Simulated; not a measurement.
# CeZn5, r2SCAN: a self-consistent calculation at fixed positions

Program: an electronic-structure code (development build), plane waves with its own PAW datasets. The cell is a known structure type with other elements put in, at an estimated volume. It was generated, and needn't be a real material.

## Input

Lengths are in Å, energies in eV and positions fractional. Keys for the starting density, mixing and convergence are left out.

```yaml
crystal:
  lattice:
    - [2.74087, 4.747321, 0.0]
    - [-2.74087, 4.747321, 0.0]
    - [0.0, 0.0, 4.25781]
  atoms:
    - { symbol: Ce, position: [0.0, 0.0, 0.0] }
    - { symbol: Zn, position: [0.3333, 0.3334, 0.0] }
    - { symbol: Zn, position: [0.6666, 0.6667, 0.0] }
    - { symbol: Zn, position: [0.5, 0.5, 0.5] }
    - { symbol: Zn, position: [0.5, 0.0, 0.5] }
    - { symbol: Zn, position: [0.0, 0.5, 0.5] }
kpoints:
  mp_grid: { grid: [4, 4, 4], shift: [0.0, 0.0, 0.0] }
magnetization:
  spin_polarized: false
scf:
  occupations: { method: fermi_dirac, width: 0.1156 }
  lower_state_search: "off"
hamiltonian:
  pseudopotentials: { kind: paw }
  xc: r2scan
basis:
  ecutwfc: 500
```

## Result

- Free energy: -23219.6740 eV per cell, -3869.9457 eV per atom (its zero depends on the PAW datasets)
- Energy extrapolated to zero smearing: -23219.5150 eV per cell
- Valence electrons: 72
- k-points at the start of the run: 21
- Spin: not polarised

Electrons near each atom are the smooth valence density's integral over a sphere (radii in Å: Ce 1.40, Zn 1.40). The spheres may overlap, only waves up to 11 Å⁻¹ are summed, and the values aren't ionic charges.

| Atom | Electrons |
|---|---|
| Ce 1 | 9.20 |
| Zn 2 | 11.41 |
| Zn 3 | 11.41 |
| Zn 4 | 11.36 |
| Zn 5 | 11.36 |
| Zn 6 | 11.36 |

Long-wave Fourier components of the smooth valence density, as its integral over the cell times exp(-iG·r), in electrons:

| h k l | d, Å | Re | Im |
|---|---|---|---|
| 0 1 0 | 4.747 | -12.6 | 0.00 |
| 1 0 0 | 4.747 | -12.6 | 0.00 |
| 1 1 0 | 4.747 | -12.6 | 0.00 |
| 0 0 1 | 4.258 | -2.88 | 0.00 |
| 0 1 1 | 3.170 | 4.88 | 0.00 |
| 0 1 -1 | 3.170 | 4.88 | 0.00 |
| 1 0 1 | 3.170 | 4.88 | 0.00 |
| 1 0 -1 | 3.170 | 4.88 | 0.00 |
| 1 1 1 | 3.170 | 4.89 | 0.00 |
| 1 1 -1 | 3.170 | 4.89 | 0.00 |
| 1 -1 0 | 2.741 | 11.7 | 0.01 |
| 1 2 0 | 2.741 | 11.7 | -0.01 |
| 2 1 0 | 2.741 | 11.7 | 0.01 |
| 0 2 0 | 2.374 | 17.3 | 0.00 |

This state isn't known to be the ground state.
